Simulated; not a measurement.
# OsRb2Br6, PBE +U: a self-consistent calculation at fixed positions

Program: an electronic-structure code (development build), plane waves with its own PAW datasets. The cell is a known structure type with other elements put in, at an estimated volume. It was generated, and needn't be a real material.

## Input

Lengths are in Å, energies in eV and positions fractional. Keys for the starting density, mixing and convergence are left out.

```yaml
crystal:
  lattice:
    - [0.0, 5.4063678, 5.4063678]
    - [5.4063678, 0.0, 5.4063678]
    - [5.4063678, 5.4063678, 0.0]
  atoms:
    - { symbol: Os, position: [0.0, 0.0, 0.0], spin: 4.0 }
    - { symbol: Rb, position: [0.25, 0.25, 0.25] }
    - { symbol: Rb, position: [0.75, 0.75, 0.75] }
    - { symbol: Br, position: [0.768538167, 0.231461833, 0.231461833] }
    - { symbol: Br, position: [0.231461833, 0.768538167, 0.768538167] }
    - { symbol: Br, position: [0.231461833, 0.768538167, 0.231461833] }
    - { symbol: Br, position: [0.768538167, 0.231461833, 0.768538167] }
    - { symbol: Br, position: [0.231461833, 0.231461833, 0.768538167] }
    - { symbol: Br, position: [0.768538167, 0.768538167, 0.231461833] }
kpoints:
  mp_grid: { grid: [3, 3, 3], shift: [0.0, 0.0, 0.0] }
magnetization:
  spin_polarized: true
scf:
  occupations: { method: fermi_dirac, width: 0.0656 }
hamiltonian:
  pseudopotentials: { kind: paw }
  xc: pbe
  hubbard:
    projectors: all-electron-ortho-atomic
    sites: [{ species: Os, l: d, u_eff: 1.38 }]
basis:
  ecutwfc: 420
```

## Result

- Free energy: -34625.5070 eV per cell, -3847.2786 eV per atom (its zero depends on the PAW datasets)
- Energy extrapolated to zero smearing: -34625.5041 eV per cell
- Valence electrons: 76
- k-points at the start of the run: 14 (the crystal's symmetry wasn't imposed)
- Spin: collinear
- Total spin moment of the cell: about 2.0 μB

Electrons near each atom are the smooth valence density's integral over a sphere (radii in Å: Os 1.40, Rb 1.40, Br 1.40). The spheres may overlap, only waves up to 11 Å⁻¹ are summed, and the values aren't ionic charges. The spin moments are the program's own, from other spheres that don't overlap.

| Atom | Electrons | Spin moment, μB |
|---|---|---|
| Os 1 | 14.67 | 1.29 |
| Rb 2 | 7.43 | 0.01 |
| Rb 3 | 7.43 | 0.01 |
| Br 4 | 6.11 | 0.04 |
| Br 5 | 6.11 | 0.04 |
| Br 6 | 6.11 | 0.04 |
| Br 7 | 6.11 | 0.04 |
| Br 8 | 6.11 | 0.04 |
| Br 9 | 6.11 | 0.04 |

Eigenvalues of the Hubbard occupation matrices (spin up; spin down):

- Os 1 5d: 0.54 0.54 0.99 0.99 0.99; 0.28 0.28 0.48 0.48 0.97

Long-wave Fourier components of the smooth valence density, as its integral over the cell times exp(-iG·r), in electrons:

| h k l | d, Å | Re | Im |
|---|---|---|---|
| 0 0 1 | 6.243 | 17.7 | 0.00 |
| 0 1 0 | 6.243 | 17.7 | 0.00 |
| 1 0 0 | 6.243 | 17.7 | 0.00 |
| 1 1 1 | 6.243 | 17.7 | 0.00 |
| 0 1 1 | 5.406 | 10.6 | 0.00 |
| 1 0 1 | 5.406 | 10.6 | 0.00 |
| 1 1 0 | 5.406 | 10.6 | 0.00 |
| 0 1 -1 | 3.823 | 13.8 | 0.00 |
| 1 0 -1 | 3.823 | 13.9 | 0.00 |
| 1 1 2 | 3.823 | 13.9 | 0.00 |
| 1 2 1 | 3.823 | 13.8 | 0.00 |
| 1 -1 0 | 3.823 | 13.8 | 0.00 |
| 2 1 1 | 3.823 | 13.9 | 0.00 |
| 0 1 2 | 3.260 | 8.98 | 0.00 |

This state isn't known to be the ground state.
